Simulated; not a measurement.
# S2ICo2, PBE with spin-orbit coupling: a self-consistent calculation at fixed positions

Program: an electronic-structure code (development build), plane waves with its own PAW datasets. The cell is a known structure type with other elements put in, at an estimated volume. It was generated, and needn't be a real material.

## Input

Lengths are in Å, energies in eV and positions fractional. Keys for the starting density, mixing and convergence are left out.

```yaml
crystal:
  lattice:
    - [0.0, 3.908018, 0.0]
    - [3.908018, 0.0, 0.0]
    - [1.954009, 1.954009, -6.612499]
  atoms:
    - { symbol: S, position: [0.36, 0.36, 0.28] }
    - { symbol: S, position: [0.64, 0.64, 0.72] }
    - { symbol: I, position: [0.0, 0.0, 0.0] }
    - { symbol: Co, position: [0.75, 0.25, 0.5], spin: 3, spin_axis: [0.27265, 0.27265, -0.92267] }
    - { symbol: Co, position: [0.25, 0.75, 0.5], spin: 3, spin_axis: [0.27265, 0.27265, -0.92267] }
kpoints:
  mp_grid: { grid: [5, 5, 3], shift: [0.0, 0.0, 0.0] }
magnetization:
  noncollinear: true
  spin_orbit: true
scf:
  occupations: { method: fermi_dirac }
hamiltonian:
  pseudopotentials: { kind: paw_fr }
  xc: pbe
basis:
  ecutwfc: 420
```

## Result

- Free energy: -19572.2950 eV per cell, -3914.4590 eV per atom (its zero depends on the PAW datasets)
- Energy extrapolated to zero smearing: -19572.2033 eV per cell
- Valence electrons: 63
- k-points at the start of the run: 75 (the crystal's symmetry wasn't imposed)
- Spin: spinor wavefunctions
- Total spin moment of the cell: about (0.6, 0.6, 0.0) μB

Electrons near each atom are the smooth valence density's integral over a sphere (radii in Å: S 1.32, I 1.40, Co 1.39). The spheres may overlap, only waves up to 11 Å⁻¹ are summed, and the values aren't ionic charges. The spin moments are the program's own, under a smooth weight round each atom that overlaps its neighbours', so an atom can show some of a neighbour's spin and they needn't add up to the total.

| Atom | Electrons | Spin moment (x, y, z), μB |
|---|---|---|
| S 1 | 5.21 | 0.02, 0.02, 0.00 |
| S 2 | 5.21 | 0.02, 0.02, 0.00 |
| I 3 | 15.00 | -0.03, -0.03, 0.00 |
| Co 4 | 16.41 | -0.67, 1.30, -0.01 |
| Co 5 | 16.41 | 1.30, -0.67, -0.01 |

Long-wave Fourier components of the smooth valence density, as its integral over the cell times exp(-iG·r), in electrons:

| h k l | d, Å | Re | Im |
|---|---|---|---|
| 0 0 1 | 6.612 | -18.4 | 0.00 |
| 0 1 0 | 3.748 | 7.50 | 0.00 |
| 0 1 1 | 3.748 | 7.50 | 0.00 |
| 1 0 0 | 3.748 | 7.50 | 0.00 |
| 1 0 1 | 3.748 | 7.50 | 0.00 |
| 0 0 2 | 3.306 | 31.6 | 0.00 |
| 0 1 2 | 2.924 | 14.2 | 0.00 |
| 0 1 -1 | 2.924 | 14.2 | 0.00 |
| 1 0 2 | 2.924 | 14.2 | 0.00 |
| 1 0 -1 | 2.924 | 14.2 | 0.00 |
| 1 1 1 | 2.763 | -10.2 | 0.00 |
| 1 -1 0 | 2.763 | -10.2 | 0.00 |
| 1 1 0 | 2.550 | 30.8 | 0.00 |
| 1 1 2 | 2.550 | 30.8 | 0.00 |

This state isn't known to be the ground state.
